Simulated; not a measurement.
# F6Rh2, r2SCAN: a self-consistent calculation at fixed positions

Program: an electronic-structure code (development build), plane waves with its own PAW datasets. The cell is strained, with displaced atoms. It was generated, and needn't be a real material.

## Input

Lengths are in Å, energies in eV and positions fractional. Keys for the starting density, mixing and convergence are left out.

```yaml
crystal:
  lattice:
    - [2.103699, -1.65172, -3.995044]
    - [-0.087991, 2.702952, -3.989967]
    - [3.193602, 1.680537, 4.13098]
  atoms:
    - { symbol: F, position: [0.942481, 0.572183, 0.747593] }
    - { symbol: F, position: [0.234597, 0.92656, 0.738956] }
    - { symbol: F, position: [0.602604, 0.199049, 0.720452] }
    - { symbol: F, position: [0.05986, 0.443128, 0.268422] }
    - { symbol: F, position: [0.738699, 0.093498, 0.24898] }
    - { symbol: F, position: [0.446656, 0.702636, 0.246392] }
    - { symbol: Rh, position: [0.997455, 0.999221, 0.997167] }
    - { symbol: Rh, position: [0.51248, 0.500276, 0.50451] }
kpoints:
  mp_grid: { grid: [5, 5, 4], shift: [0.5, 0.0, 0.5] }
magnetization:
  spin_polarized: false
scf:
  occupations: { method: fermi_dirac }
  lower_state_search: "off"
hamiltonian:
  pseudopotentials: { kind: paw }
  xc: r2scan
basis:
  ecutwfc: 500
```

## Result

- Free energy: -17685.6512 eV per cell, -2210.7064 eV per atom (its zero depends on the PAW datasets)
- Energy extrapolated to zero smearing: -17685.6507 eV per cell
- Valence electrons: 76
- k-points at the start of the run: 50
- Spin: not polarised

Electrons near each atom are the smooth valence density's integral over a sphere (radii in Å: F 0.96, Rh 1.40). The spheres may overlap, only waves up to 11 Å⁻¹ are summed, and the values aren't ionic charges.

| Atom | Electrons |
|---|---|
| F 1 | 6.76 |
| F 2 | 6.71 |
| F 3 | 6.75 |
| F 4 | 6.71 |
| F 5 | 6.73 |
| F 6 | 6.74 |
| Rh 7 | 16.40 |
| Rh 8 | 16.56 |

Long-wave Fourier components of the smooth valence density, as the integral over the cell of the density times exp(-iG·r), in electrons:

| h k l | d, Å | Re | Im |
|---|---|---|---|
| 0 0 1 | 4.601 | -2.24 | 0.52 |
| 1 1 -1 | 4.024 | 0.90 | 1.37 |
| 0 1 0 | 4.016 | -0.51 | 0.00 |
| 1 0 0 | 3.972 | 0.93 | 2.76 |
| 1 0 -1 | 3.648 | 21.8 | -2.66 |
| 0 1 -1 | 3.608 | 23.1 | -2.82 |
| 1 1 0 | 3.482 | 22.8 | 0.92 |
| 1 1 -2 | 2.716 | 18.6 | 0.70 |
| 0 1 1 | 2.657 | 19.4 | 4.42 |
| 1 0 1 | 2.616 | 20.3 | 0.96 |
| 1 -1 0 | 2.437 | 1.86 | 0.53 |
| 1 2 -1 | 2.409 | 3.08 | -1.51 |
| 2 1 -1 | 2.401 | 5.22 | -0.75 |
| 1 0 -2 | 2.348 | -1.58 | -3.41 |

This state isn't known to be the ground state.
